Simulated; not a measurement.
# RbO2Yb, a composed functional: a self-consistent calculation at fixed positions

Program: an electronic-structure code (development build), plane waves with its own PAW datasets. The cell is a known structure type with other elements put in, then strained and with its atoms displaced. It was generated, and needn't be a real material.

## Input

Lengths are in Å, energies in eV and positions fractional. Keys for the starting density, mixing and convergence are left out.

```yaml
crystal:
  lattice:
    - [3.45785, -0.111314, -0.021462]
    - [-1.825326, 2.988998, 0.002639]
    - [-1.800941, 1.016074, 6.66337]
  atoms:
    - { symbol: Rb, position: [0.882543, 0.9565, 0.974565] }
    - { symbol: O, position: [0.213407, 0.717248, 0.652328] }
    - { symbol: O, position: [0.820208, 0.276212, 0.320345] }
    - { symbol: Yb, position: [0.541333, 0.59739, 0.494095] }
kpoints:
  mp_grid: { grid: [6, 6, 3], shift: [0.0, 0.0, 0.0] }
magnetization:
  spin_polarized: false
scf:
  occupations: { method: fermi_dirac, width: 0.0341 }
  lower_state_search: "off"
hamiltonian:
  pseudopotentials: { kind: paw }
  xc: { exchange: { rpbe: 0.73, pbe: 0.27 }, correlation: lyp }
basis:
  ecutwfc: 420
```

## Result

- Free energy: -18207.5124 eV per cell, -4551.8781 eV per atom (its zero depends on the PAW datasets)
- Energy extrapolated to zero smearing: -18207.4910 eV per cell
- Valence electrons: 45
- k-points at the start of the run: 56
- Spin: not polarised

Electrons near each atom are the smooth valence density's integral over a sphere (radii in Å: Rb 1.40, O 0.95, Yb 1.40). The spheres may overlap, only waves up to 11 Å⁻¹ are summed, and the values aren't ionic charges.

| Atom | Electrons |
|---|---|
| Rb 1 | 7.53 |
| O 2 | 5.75 |
| O 3 | 5.67 |
| Yb 4 | 22.40 |

Long-wave Fourier components of the smooth valence density, as its integral over the cell times exp(-iG·r), in electrons:

| h k l | d, Å | Re | Im |
|---|---|---|---|
| 0 0 1 | 6.655 | -20.3 | -0.16 |
| 0 0 2 | 3.327 | 16.9 | 1.90 |
| 1 -1 -1 | 3.031 | -8.24 | -4.52 |
| 1 -1 0 | 2.921 | 9.86 | 8.49 |
| 0 1 0 | 2.900 | -10.9 | 10.3 |
| 1 0 0 | 2.858 | -9.52 | 6.40 |
| 0 1 1 | 2.806 | 10.0 | -7.67 |
| 1 0 -1 | 2.789 | 9.71 | -0.88 |
| 1 -1 -2 | 2.619 | 22.8 | 3.07 |
| 0 1 -1 | 2.533 | 22.5 | -8.96 |
| 1 0 1 | 2.488 | 21.2 | -0.84 |
| 1 -1 1 | 2.421 | -5.90 | -3.85 |
| 1 0 -2 | 2.358 | -5.78 | 4.35 |
| 0 1 2 | 2.355 | -2.66 | 9.99 |

This state isn't known to be the ground state.
